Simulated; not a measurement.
# Ag6S8P2, r2SCAN: a self-consistent calculation at fixed positions

Program: an electronic-structure code (development build), plane waves with its own PAW datasets. The cell matches entry 7706793 of the Crystallography Open Database, at 0.965 times its volume per atom.

## Input

Lengths are in Å, energies in eV and positions fractional. Keys for the starting density, mixing and convergence are left out.

```yaml
crystal:
  lattice:
    - [7.54918079, 0.0, 0.0]
    - [0.0, 6.77284554, 0.0]
    - [0.0, 0.0, 6.42178981]
  atoms:
    - { symbol: Ag, position: [0.5, 0.6452, 0.3811] }
    - { symbol: Ag, position: [0.0, 0.3548, 0.8811] }
    - { symbol: Ag, position: [0.77154, 0.20168, 0.43117] }
    - { symbol: Ag, position: [0.72846, 0.79832, 0.93117] }
    - { symbol: Ag, position: [0.22846, 0.20168, 0.43117] }
    - { symbol: Ag, position: [0.27154, 0.79832, 0.93117] }
    - { symbol: S, position: [0.7809, 0.8416, 0.3091] }
    - { symbol: S, position: [0.7191, 0.1584, 0.8091] }
    - { symbol: S, position: [0.2191, 0.8416, 0.3091] }
    - { symbol: S, position: [0.2809, 0.1584, 0.8091] }
    - { symbol: S, position: [0.0, 0.6922, 0.7205] }
    - { symbol: S, position: [0.5, 0.3078, 0.2205] }
    - { symbol: S, position: [0.0, 0.421, 0.2782] }
    - { symbol: S, position: [0.5, 0.579, 0.7782] }
    - { symbol: P, position: [0.0, 0.6953, 0.4049] }
    - { symbol: P, position: [0.5, 0.3047, 0.9049] }
kpoints:
  mp_grid: { grid: [3, 3, 3], shift: [0.5, 0.5, 0.0] }
magnetization:
  spin_polarized: false
scf:
  occupations: { method: cold, width: 0.0192 }
  lower_state_search: "off"
hamiltonian:
  pseudopotentials: { kind: paw }
  xc: r2scan
basis:
  ecutwfc: 500
```

## Result

- Free energy: -54392.5887 eV per cell, -3399.5368 eV per atom (its zero depends on the PAW datasets)
- Energy extrapolated to zero smearing: -54392.5887 eV per cell
- Valence electrons: 172
- k-points at the start of the run: 8
- Spin: not polarised

Electrons near each atom are the smooth valence density's integral over a sphere (radii in Å: Ag 1.40, S 1.32, P 1.39). The spheres may overlap, only waves up to 11 Å⁻¹ are summed, and the values aren't ionic charges.

| Atom | Electrons |
|---|---|
| Ag 1 | 18.05 |
| Ag 2 | 18.05 |
| Ag 3 | 18.10 |
| Ag 4 | 18.10 |
| Ag 5 | 18.10 |
| Ag 6 | 18.10 |
| S 7 | 5.59 |
| S 8 | 5.59 |
| S 9 | 5.59 |
| S 10 | 5.59 |
| S 11 | 5.59 |
| S 12 | 5.59 |
| S 13 | 5.60 |
| S 14 | 5.60 |
| P 15 | 5.70 |
| P 16 | 5.70 |

Long-wave Fourier components of the smooth valence density, as its integral over the cell times exp(-iG·r), in electrons:

| h k l | d, Å | Re | Im |
|---|---|---|---|
| 0 1 0 | 6.773 | -4.70 | 0.00 |
| 1 1 0 | 5.041 | 0.00 | -20.7 |
| 1 -1 0 | 5.041 | 0.00 | 20.7 |
| 1 0 1 | 4.891 | 5.93 | 11.4 |
| 1 0 -1 | 4.891 | 5.93 | -11.4 |
| 0 1 1 | 4.660 | -3.58 | 25.7 |
| 0 1 -1 | 4.660 | 3.58 | 25.7 |
| 1 1 1 | 3.965 | -12.9 | -10.0 |
| 1 1 -1 | 3.965 | -12.9 | 10.0 |
| 1 -1 1 | 3.965 | -12.9 | -10.0 |
| 1 -1 -1 | 3.965 | -12.9 | 10.0 |
| 2 0 0 | 3.775 | -21.2 | 0.00 |
| 0 2 0 | 3.386 | -61.2 | 0.00 |
| 2 1 0 | 3.297 | -46.8 | 0.00 |

This state isn't known to be the ground state.
